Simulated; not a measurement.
# SeKRbCl6, r2SCAN: a self-consistent calculation at fixed positions

Program: an electronic-structure code (development build), plane waves with its own PAW datasets. The cell is a crystal's, with a point defect. It was generated, and needn't be a real material.

## Input

Lengths are in Å, energies in eV and positions fractional. Keys for the starting density, mixing and convergence are left out.

```yaml
crystal:
  lattice:
    - [0.00328, 4.902002, 4.744955]
    - [5.366971, -0.089933, 4.838169]
    - [5.369474, 4.997718, -0.092436]
  atoms:
    - { symbol: Se, position: [0.009859, 0.00264, 0.001549] }
    - { symbol: K, position: [0.254035, 0.26453, 0.241567] }
    - { symbol: Rb, position: [0.755507, 0.759896, 0.751098] }
    - { symbol: Cl, position: [0.784838, 0.227247, 0.238554] }
    - { symbol: Cl, position: [0.244324, 0.758691, 0.231444] }
    - { symbol: Cl, position: [0.242008, 0.753323, 0.767358] }
    - { symbol: Cl, position: [0.760686, 0.238946, 0.749612] }
    - { symbol: Cl, position: [0.245106, 0.237899, 0.754147] }
    - { symbol: Cl, position: [0.749329, 0.764923, 0.243938] }
kpoints:
  mp_grid: { grid: [3, 3, 3], shift: [0.0, 0.5, 0.0] }
magnetization:
  spin_polarized: false
scf:
  occupations: { method: cold, width: 0.0323 }
  lower_state_search: "off"
hamiltonian:
  pseudopotentials: { kind: paw }
  xc: r2scan
total_charge: -1
basis:
  ecutwfc: 500
```

## Result

- Free energy: -16806.5923 eV per cell, -1867.3991 eV per atom (its zero depends on the PAW datasets)
- Energy extrapolated to zero smearing: -16806.5919 eV per cell
- Valence electrons: 77
- k-points at the start of the run: 14
- Spin: not polarised

Electrons near each atom are the smooth valence density's integral over a sphere (radii in Å: Se 1.40, K 1.40, Rb 1.40, Cl 1.28). The spheres may overlap, only waves up to 11 Å⁻¹ are summed, and the values aren't ionic charges.

| Atom | Electrons |
|---|---|
| Se 1 | 15.02 |
| K 2 | 7.79 |
| Rb 3 | 7.46 |
| Cl 4 | 6.25 |
| Cl 5 | 6.24 |
| Cl 6 | 6.24 |
| Cl 7 | 6.21 |
| Cl 8 | 6.26 |
| Cl 9 | 6.24 |

Long-wave Fourier components of the smooth valence density, as its integral over the cell times exp(-iG·r), in electrons:

| h k l | d, Å | Re | Im |
|---|---|---|---|
| 0 0 1 | 5.912 | 16.6 | -0.38 |
| 0 1 0 | 5.909 | 16.5 | -0.46 |
| 1 1 1 | 5.758 | 15.4 | -0.68 |
| 1 0 0 | 5.753 | 16.3 | -1.27 |
| 0 1 1 | 5.367 | 11.4 | 0.64 |
| 1 0 1 | 4.992 | 11.3 | -2.26 |
| 1 1 0 | 4.835 | 11.3 | -0.07 |
| 1 1 2 | 3.657 | 13.9 | -2.04 |
| 1 -1 0 | 3.653 | 14.1 | 1.71 |
| 1 2 1 | 3.593 | 13.7 | -2.67 |
| 1 0 -1 | 3.592 | 13.9 | -1.41 |
| 0 1 -1 | 3.541 | 13.9 | 0.08 |
| 2 1 1 | 3.409 | 13.4 | -4.48 |
| 0 1 2 | 3.194 | 8.91 | 0.45 |

This state isn't known to be the ground state.
